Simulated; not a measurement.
# UMn2Si2, a composed functional: a self-consistent calculation at fixed positions

Program: an electronic-structure code (development build), plane waves with its own PAW datasets. The cell matches entry 1537720 of the Crystallography Open Database, at 1.030 times its volume per atom.

## Input

Lengths are in Å, energies in eV and positions fractional. Keys for the starting density, mixing and convergence are left out.

```yaml
crystal:
  lattice:
    - [0.0, 3.956463, 0.0]
    - [3.956463, 0.0, 0.0]
    - [1.978232, 1.978232, -5.188755]
  atoms:
    - { symbol: U, position: [0.0, 0.0, 0.0] }
    - { symbol: Mn, position: [0.75, 0.25, 0.5] }
    - { symbol: Mn, position: [0.25, 0.75, 0.5] }
    - { symbol: Si, position: [0.375, 0.375, 0.25] }
    - { symbol: Si, position: [0.625, 0.625, 0.75] }
kpoints:
  mp_grid: { grid: [3, 3, 2], shift: [0, 0, 0] }
magnetization:
  spin_polarized: false
scf:
  occupations: { method: fermi_dirac }
hamiltonian:
  pseudopotentials: { kind: paw }
  xc:
    exchange: pbe
    correlation: pbe
    exx: { coeff: 0.12, omega: 0.33 }
basis:
  ecutwfc: 420
```

## Result

The hybrid ran on the mesh above. Its free energy and density were then corrected to a 5×5×4 mesh, by adding the change that a PBE run showed between the two meshes.

- Free energy: -23158.4462 eV per cell, -4631.6892 eV per atom (its zero depends on the PAW datasets)
- Valence electrons: 52
- k-points at the start of the run: 8
- Spin: not polarised

Electrons near each atom are the smooth valence density's integral over a sphere (radii in Å: U 1.40, Mn 1.40, Si 1.40). The spheres may overlap, only waves up to 11 Å⁻¹ are summed, and the values aren't ionic charges.

| Atom | Electrons |
|---|---|
| U 1 | 10.73 |
| Mn 2 | 14.86 |
| Mn 3 | 14.86 |
| Si 4 | 3.79 |
| Si 5 | 3.79 |

Long-wave Fourier components of the smooth valence density, as the integral over the cell of the density times exp(-iG·r), in electrons:

| h k l | d, Å | Re | Im |
|---|---|---|---|
| 0 0 1 | 5.189 | -16.5 | 0.00 |
| 0 1 0 | 3.697 | 4.80 | 0.00 |
| 0 1 1 | 3.697 | 4.80 | 0.00 |
| 1 0 0 | 3.697 | 4.80 | 0.00 |
| 1 0 1 | 3.697 | 4.80 | 0.00 |
| 1 1 1 | 2.798 | -13.5 | 0.00 |
| 1 -1 0 | 2.798 | -13.5 | 0.00 |
| 0 1 2 | 2.604 | 5.01 | 0.00 |
| 0 1 -1 | 2.604 | 5.01 | 0.00 |
| 1 0 2 | 2.604 | 5.01 | 0.00 |
| 1 0 -1 | 2.604 | 5.01 | 0.00 |
| 0 0 2 | 2.594 | 21.4 | 0.00 |
| 1 1 0 | 2.462 | 21.5 | 0.00 |
| 1 -1 1 | 2.462 | 21.5 | 0.00 |

This state isn't known to be the ground state. Spin polarisation was switched off, and a magnetic state may lie much lower.
